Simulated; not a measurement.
# Mo8Ta8N8, a composed functional: a self-consistent calculation at fixed positions

Program: an electronic-structure code (development build), plane waves with its own PAW datasets. The cell is strained, with displaced atoms. It was generated, and needn't be a real material.

## Input

Lengths are in Å, energies in eV and positions fractional. Keys for the starting density, mixing and convergence are left out.

```yaml
crystal:
  lattice:
    - [5.8839, 3.234804, 0.125096]
    - [0.173839, 6.121928, -0.006393]
    - [0.162396, -0.008093, 7.724591]
  atoms:
    - { symbol: Mo, position: [0.988146, 0.246466, 0.889677] }
    - { symbol: Mo, position: [0.000974, 0.765871, 0.889645] }
    - { symbol: Mo, position: [0.498834, 0.015912, 0.899916] }
    - { symbol: Mo, position: [0.506547, 0.498073, 0.910011] }
    - { symbol: Mo, position: [0.254949, 0.349922, 0.10458] }
    - { symbol: Mo, position: [0.250953, 0.879469, 0.106465] }
    - { symbol: Mo, position: [0.762243, 0.125547, 0.10529] }
    - { symbol: Mo, position: [0.768587, 0.606683, 0.08891] }
    - { symbol: Ta, position: [0.003228, 0.252989, 0.338517] }
    - { symbol: Ta, position: [0.011354, 0.741923, 0.334949] }
    - { symbol: Ta, position: [0.49267, 0.999332, 0.339109] }
    - { symbol: Ta, position: [0.484408, 0.494031, 0.334194] }
    - { symbol: Ta, position: [0.248563, 0.384372, 0.678129] }
    - { symbol: Ta, position: [0.258321, 0.858691, 0.636374] }
    - { symbol: Ta, position: [0.756781, 0.113733, 0.644734] }
    - { symbol: Ta, position: [0.755673, 0.633604, 0.643372] }
    - { symbol: "N", position: [0.99192, 0.239807, 0.615306] }
    - { symbol: "N", position: [0.997686, 0.741222, 0.614016] }
    - { symbol: "N", position: [0.498456, 0.006756, 0.619597] }
    - { symbol: "N", position: [0.502602, 0.514085, 0.605955] }
    - { symbol: "N", position: [0.261541, 0.383873, 0.378884] }
    - { symbol: "N", position: [0.260161, 0.865254, 0.390158] }
    - { symbol: "N", position: [0.763319, 0.099141, 0.399302] }
    - { symbol: "N", position: [0.753631, 0.62089, 0.386791] }
kpoints:
  mp_grid: { grid: [3, 4, 3], shift: [0.0, 0.0, 0.5] }
magnetization:
  spin_polarized: false
scf:
  occupations: { method: fermi_dirac }
  lower_state_search: "off"
hamiltonian:
  pseudopotentials: { kind: paw }
  xc: { exchange: { rpbe: 0.63, rpw86: 0.37 }, correlation: vwn5 }
basis:
  ecutwfc: 420
```

## Result

- Free energy: -123747.2409 eV per cell, -5156.1350 eV per atom (its zero depends on the PAW datasets)
- Energy extrapolated to zero smearing: -123747.1177 eV per cell
- Valence electrons: 256
- k-points at the start of the run: 19
- Spin: not polarised

Electrons near each atom are the smooth valence density's integral over a sphere (radii in Å: Mo 1.40, Ta 1.40, N 1.02). The spheres may overlap, only waves up to 11 Å⁻¹ are summed, and the values aren't ionic charges.

| Atom | Electrons |
|---|---|
| Mo 1 | 13.30 |
| Mo 2 | 13.24 |
| Mo 3 | 13.21 |
| Mo 4 | 13.11 |
| Mo 5 | 13.34 |
| Mo 6 | 13.25 |
| Mo 7 | 13.25 |
| Mo 8 | 13.16 |
| Ta 9 | 11.87 |
| Ta 10 | 12.02 |
| Ta 11 | 11.86 |
| Ta 12 | 12.06 |
| Ta 13 | 11.81 |
| Ta 14 | 12.22 |
| Ta 15 | 12.19 |
| Ta 16 | 12.04 |
| N 17 | 5.31 |
| N 18 | 5.42 |
| N 19 | 5.32 |
| N 20 | 5.33 |
| N 21 | 5.41 |
| N 22 | 5.46 |
| N 23 | 5.38 |
| N 24 | 5.32 |

Long-wave Fourier components of the smooth valence density, as its integral over the cell times exp(-iG·r), in electrons:

| h k l | d, Å | Re | Im |
|---|---|---|---|
| 0 0 1 | 7.719 | 2.16 | -1.65 |
| 1 0 0 | 5.786 | 2.11 | -1.08 |
| 1 1 0 | 5.541 | 1.74 | 1.51 |
| 0 1 0 | 5.280 | 1.10 | -1.05 |
| 1 0 1 | 4.729 | -3.30 | 1.88 |
| 1 1 1 | 4.538 | -2.40 | -1.52 |
| 1 0 -1 | 4.536 | 3.44 | -0.52 |
| 1 1 -1 | 4.465 | 1.26 | -0.77 |
| 0 1 -1 | 4.406 | 0.62 | -5.87 |
| 0 1 1 | 4.312 | -2.13 | -4.98 |
| 0 0 2 | 3.860 | 0.82 | -1.50 |
| 2 1 0 | 3.352 | 2.45 | -0.88 |
| 1 0 2 | 3.277 | -1.25 | 5.05 |
| 1 1 2 | 3.193 | 0.53 | -4.67 |

This state isn't known to be the ground state.
